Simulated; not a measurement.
# LaC3N3, PBE: a self-consistent calculation at fixed positions

Program: an electronic-structure code (development build), plane waves with its own PAW datasets. The system is an isolated atom, molecule or cluster in a periodic box.

## Input

Lengths are in Å, energies in eV and positions fractional. Keys for the starting density, mixing and convergence are left out.

```yaml
crystal:
  lattice:
    - [16.378142, 0.0, 0.0]
    - [0.0, 12.659523, 0.0]
    - [0.0, 0.0, 16.796287]
  atoms:
    - { symbol: La, position: [0.545259211, 0.571630399, 0.517396288] }
    - { symbol: C, position: [0.6348713, 0.471754086, 0.627030145] }
    - { symbol: "N", position: [0.668890715, 0.428369601, 0.677133714] }
    - { symbol: C, position: [0.399491773, 0.505991426, 0.52963902] }
    - { symbol: "N", position: [0.331109285, 0.477981055, 0.536845813] }
    - { symbol: C, position: [0.602438734, 0.503627859, 0.382200911] }
    - { symbol: "N", position: [0.622897447, 0.476309193, 0.322866286] }
kpoints:
  mp_grid: { grid: [1, 1, 1], shift: [0.0, 0.0, 0.0] }
magnetization:
  spin_polarized: false
scf:
  occupations: { method: fermi_dirac }
  lower_state_search: "off"
hamiltonian:
  pseudopotentials: { kind: paw }
  xc: pbe
basis:
  ecutwfc: 420
```

## Result

- Free energy: -8150.9014 eV per cell, -1164.4145 eV per atom (its zero depends on the PAW datasets)
- Energy extrapolated to zero smearing: -8150.9013 eV per cell
- Valence electrons: 38
- k-points at the start of the run: 1
- Spin: not polarised

Electrons near each atom are the smooth valence density's integral over a sphere (radii in Å: La 1.40, C 1.06, N 1.02). The spheres may overlap, only waves up to 11 Å⁻¹ are summed, and the values aren't ionic charges.

| Atom | Electrons |
|---|---|
| La 1 | 8.05 |
| C 2 | 4.63 |
| N 3 | 5.24 |
| C 4 | 4.54 |
| N 5 | 5.14 |
| C 6 | 4.82 |
| N 7 | 5.35 |

Long-wave Fourier components of the smooth valence density, as its integral over the cell times exp(-iG·r), in electrons:

| h k l | d, Å | Re | Im |
|---|---|---|---|
| 0 0 1 | 16.796 | -28.8 | 3.14 |
| 1 0 0 | 16.378 | -27.0 | 9.38 |
| 0 1 0 | 12.659 | -35.1 | -0.26 |
| 1 0 1 | 11.726 | 21.0 | -4.09 |
| 1 0 -1 | 11.726 | 21.3 | -2.49 |
| 0 1 1 | 10.110 | 28.2 | -4.02 |
| 0 1 -1 | 10.110 | 25.0 | 0.94 |
| 1 1 0 | 10.016 | 26.2 | -9.77 |
| 1 -1 0 | 10.016 | 23.5 | -6.90 |
| 1 1 1 | 8.603 | -20.0 | 6.95 |
| 1 1 -1 | 8.603 | -18.5 | 3.22 |
| 1 -1 1 | 8.603 | -19.3 | -0.58 |
| 1 -1 -1 | 8.603 | -19.8 | 1.31 |
| 0 0 2 | 8.398 | 10.6 | -5.48 |

This state isn't known to be the ground state.
